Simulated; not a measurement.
# Cu2Ba2Te6Y2, PBE: a self-consistent calculation at fixed positions

Program: an electronic-structure code (development build), plane waves with its own PAW datasets. The cell is strained, with displaced atoms. It was generated, and needn't be a real material.

## Input

Lengths are in Å, energies in eV and positions fractional. Keys for the starting density, mixing and convergence are left out.

```yaml
crystal:
  lattice:
    - [4.381996, -0.035727, 0.028457]
    - [2.250688, -7.700717, 0.119089]
    - [-0.072983, 0.160962, -11.74885]
  atoms:
    - { symbol: Cu, position: [0.466583, 0.067245, 0.751215] }
    - { symbol: Cu, position: [0.554982, 0.920659, 0.248587] }
    - { symbol: Ba, position: [0.721664, 0.497875, 0.748089] }
    - { symbol: Ba, position: [0.278654, 0.491731, 0.250668] }
    - { symbol: Te, position: [0.35226, 0.286385, 0.9396] }
    - { symbol: Te, position: [0.639939, 0.730423, 0.43737] }
    - { symbol: Te, position: [0.635991, 0.731424, 0.056801] }
    - { symbol: Te, position: [0.354704, 0.277737, 0.562399] }
    - { symbol: "Y", position: [0.981149, 0.004244, 0.003494] }
    - { symbol: "Y", position: [0.96926, 0.012647, 0.499987] }
    - { symbol: Te, position: [0.084461, 0.85141, 0.747522] }
    - { symbol: Te, position: [0.933549, 0.145093, 0.247633] }
kpoints:
  mp_grid: { grid: [4, 3, 2], shift: [0.0, 0.5, 0.0] }
magnetization:
  spin_polarized: false
scf:
  occupations: { method: fermi_dirac }
  lower_state_search: "off"
hamiltonian:
  pseudopotentials: { kind: paw }
  xc: pbe
basis:
  ecutwfc: 420
```

## Result

- Free energy: -74741.2958 eV per cell, -6228.4413 eV per atom (its zero depends on the PAW datasets)
- Energy extrapolated to zero smearing: -74741.2926 eV per cell
- Valence electrons: 176
- k-points at the start of the run: 14
- Spin: not polarised

Electrons near each atom are the smooth valence density's integral over a sphere (radii in Å: Cu 1.40, Ba 1.40, Te 1.40, Y 1.40). The spheres may overlap, only waves up to 11 Å⁻¹ are summed, and the values aren't ionic charges.

| Atom | Electrons |
|---|---|
| Cu 1 | 18.30 |
| Cu 2 | 18.34 |
| Ba 3 | 7.33 |
| Ba 4 | 7.32 |
| Te 5 | 14.16 |
| Te 6 | 14.17 |
| Te 7 | 14.19 |
| Te 8 | 14.20 |
| Y 9 | 8.74 |
| Y 10 | 8.74 |
| Te 11 | 14.19 |
| Te 12 | 14.21 |

Long-wave Fourier components of the smooth valence density, as its integral over the cell times exp(-iG·r), in electrons:

| h k l | d, Å | Re | Im |
|---|---|---|---|
| 0 0 1 | 11.745 | 0.44 | 0.08 |
| 0 1 0 | 7.680 | 43.4 | 0.31 |
| 0 1 -1 | 6.509 | -14.0 | 1.14 |
| 0 1 1 | 6.349 | 13.5 | -0.33 |
| 0 0 2 | 5.872 | -19.8 | -0.86 |
| 0 1 -2 | 4.727 | -23.3 | 0.19 |
| 0 1 2 | 4.605 | -24.8 | -2.41 |
| 1 1 0 | 4.231 | -27.0 | 1.97 |
| 1 0 0 | 4.196 | -28.2 | 2.35 |
| 1 1 -1 | 4.005 | 18.8 | -1.04 |
| 1 0 -1 | 3.957 | -23.2 | 0.57 |
| 1 1 1 | 3.956 | -18.6 | 0.63 |
| 1 0 1 | 3.946 | 22.5 | -1.68 |
| 0 0 3 | 3.915 | 1.00 | -0.11 |

This state isn't known to be the ground state.
